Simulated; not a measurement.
# Dy4Ge4Cr2, PBE: a self-consistent calculation at fixed positions

Program: an electronic-structure code (development build), plane waves with its own PAW datasets. The cell is a known structure type with other elements put in, then strained and with its atoms displaced. It was generated, and needn't be a real material.

## Input

Lengths are in Å, energies in eV and positions fractional. Keys for the starting density, mixing and convergence are left out.

```yaml
crystal:
  lattice:
    - [6.902341, 0.13314, 0.106064]
    - [0.13314, 6.679186, -0.120042]
    - [0.064841, -0.073387, 4.188326]
  atoms:
    - { symbol: Dy, position: [0.176547, 0.677704, 0.488549], spin: 5.0 }
    - { symbol: Dy, position: [0.320715, 0.174611, 0.49829], spin: 5.0 }
    - { symbol: Dy, position: [0.821926, 0.322606, 0.495414], spin: 5.0 }
    - { symbol: Dy, position: [0.676806, 0.822343, 0.503051], spin: 5.0 }
    - { symbol: Ge, position: [0.626784, 0.126091, 0.997662], spin: 0.0 }
    - { symbol: Ge, position: [0.872239, 0.62962, 0.995608], spin: 0.0 }
    - { symbol: Ge, position: [0.373668, 0.872995, 0.010477], spin: 0.0 }
    - { symbol: Ge, position: [0.130974, 0.377875, 0.995907], spin: 0.0 }
    - { symbol: Cr, position: [0.999625, 0.002128, 0.992877], spin: 3.0 }
    - { symbol: Cr, position: [0.504838, 0.500039, 0.987248], spin: 3.0 }
kpoints:
  mp_grid: { grid: [3, 3, 4], shift: [0.5, 0.0, 0.0] }
magnetization:
  spin_polarized: true
scf:
  occupations: { method: cold, width: 0.0228 }
hamiltonian:
  pseudopotentials: { kind: paw }
  xc: pbe
basis:
  ecutwfc: 420
```

## Result

- Free energy: -66360.6776 eV per cell, -6636.0678 eV per atom (its zero depends on the PAW datasets)
- Energy extrapolated to zero smearing: -66360.6786 eV per cell
- Valence electrons: 164
- k-points at the start of the run: 19
- Spin: collinear
- Total spin moment of the cell: about 25.3 μB

Electrons near each atom are the smooth valence density's integral over a sphere (radii in Å: Dy 1.40, Ge 1.40, Cr 1.40). The spheres may overlap, only waves up to 11 Å⁻¹ are summed, and the values aren't ionic charges. The spin moments are the program's own, from other spheres that don't overlap.

| Atom | Electrons | Spin moment, μB |
|---|---|---|
| Dy 1 | 17.93 | 4.72 |
| Dy 2 | 17.96 | 4.72 |
| Dy 3 | 17.92 | 4.72 |
| Dy 4 | 17.96 | 4.72 |
| Ge 5 | 13.32 | -0.05 |
| Ge 6 | 13.33 | -0.05 |
| Ge 7 | 13.33 | -0.05 |
| Ge 8 | 13.33 | -0.05 |
| Cr 9 | 13.16 | 2.95 |
| Cr 10 | 13.16 | 2.90 |

Long-wave Fourier components of the smooth valence density, as its integral over the cell times exp(-iG·r), in electrons:

| h k l | d, Å | Re | Im |
|---|---|---|---|
| 1 0 0 | 6.896 | -0.18 | 0.23 |
| 0 1 0 | 6.672 | 0.21 | 0.48 |
| 1 1 0 | 4.894 | -12.4 | -0.17 |
| 1 -1 0 | 4.702 | -12.1 | -0.28 |
| 0 0 1 | 4.185 | 6.49 | -0.01 |
| 1 0 1 | 3.629 | -1.94 | -0.04 |
| 0 1 -1 | 3.605 | -1.07 | 0.61 |
| 1 0 -1 | 3.528 | 1.24 | 0.51 |
| 0 1 1 | 3.489 | 0.48 | -0.33 |
| 2 0 0 | 3.448 | -15.1 | -0.98 |
| 0 2 0 | 3.336 | -13.4 | -0.55 |
| 1 -1 1 | 3.202 | 9.98 | 3.30 |
| 1 1 -1 | 3.187 | 10.3 | 0.97 |
| 1 1 1 | 3.174 | 9.58 | 0.45 |

A later search on this cell and these settings reached a state 11 meV per atom lower, so the state above isn't the ground state. An open f shell has many self-consistent states, and a run often ends in a higher one.
